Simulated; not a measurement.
# I2O2Cl2, PBE: a self-consistent calculation at fixed positions

Program: an electronic-structure code (development build), plane waves with its own PAW datasets. The cell matches entry 9009192 of the Crystallography Open Database, at 1.044 times its volume per atom.

## Input

Lengths are in Å, energies in eV and positions fractional. Keys for the starting density, mixing and convergence are left out.

```yaml
crystal:
  lattice:
    - [4.123145, 0.0, 0.0]
    - [0.0, 3.573393, 0.0]
    - [0.0, 0.0, 8.195576]
  atoms:
    - { symbol: I, position: [0.0, 0.5, 0.121] }
    - { symbol: I, position: [0.5, 0.0, 0.879] }
    - { symbol: O, position: [0.0, 0.0, 0.97] }
    - { symbol: O, position: [0.5, 0.5, 0.03] }
    - { symbol: Cl, position: [0.0, 0.0, 0.345] }
    - { symbol: Cl, position: [0.5, 0.5, 0.655] }
kpoints:
  mp_grid: { grid: [5, 5, 3], shift: [0.5, 0.0, 0.0] }
magnetization:
  spin_polarized: false
scf:
  occupations: { method: fermi_dirac }
  lower_state_search: "off"
hamiltonian:
  pseudopotentials: { kind: paw }
  xc: pbe
basis:
  ecutwfc: 420
```

## Result

- Free energy: -18309.8401 eV per cell, -3051.6400 eV per atom (its zero depends on the PAW datasets)
- Energy extrapolated to zero smearing: -18309.7947 eV per cell
- Valence electrons: 60
- k-points at the start of the run: 18
- Spin: not polarised

Electrons near each atom are the smooth valence density's integral over a sphere (radii in Å: I 1.40, O 0.95, Cl 1.28). The spheres may overlap, only waves up to 11 Å⁻¹ are summed, and the values aren't ionic charges.

| Atom | Electrons |
|---|---|
| I 1 | 15.19 |
| I 2 | 15.19 |
| O 3 | 5.69 |
| O 4 | 5.69 |
| Cl 5 | 6.22 |
| Cl 6 | 6.22 |

Long-wave Fourier components of the smooth valence density, as its integral over the cell times exp(-iG·r), in electrons:

| h k l | d, Å | Re | Im |
|---|---|---|---|
| 0 0 1 | 8.196 | 26.5 | 0.00 |
| 0 0 2 | 4.098 | 7.11 | 0.00 |
| 1 0 1 | 3.683 | 0.00 | -21.4 |
| 1 0 -1 | 3.683 | 0.00 | 21.4 |
| 0 1 1 | 3.276 | 0.00 | 9.98 |
| 0 1 -1 | 3.276 | 0.00 | -9.98 |
| 1 0 2 | 2.906 | 0.00 | -10.1 |
| 1 0 -2 | 2.906 | 0.00 | 10.1 |
| 0 0 3 | 2.732 | 0.97 | 0.00 |
| 1 1 0 | 2.700 | -4.17 | 0.00 |
| 1 -1 0 | 2.700 | -4.17 | 0.00 |
| 0 1 2 | 2.693 | 0.00 | 26.7 |
| 0 1 -2 | 2.693 | 0.00 | -26.7 |
| 1 1 1 | 2.565 | -7.82 | 0.00 |

This state isn't known to be the ground state.
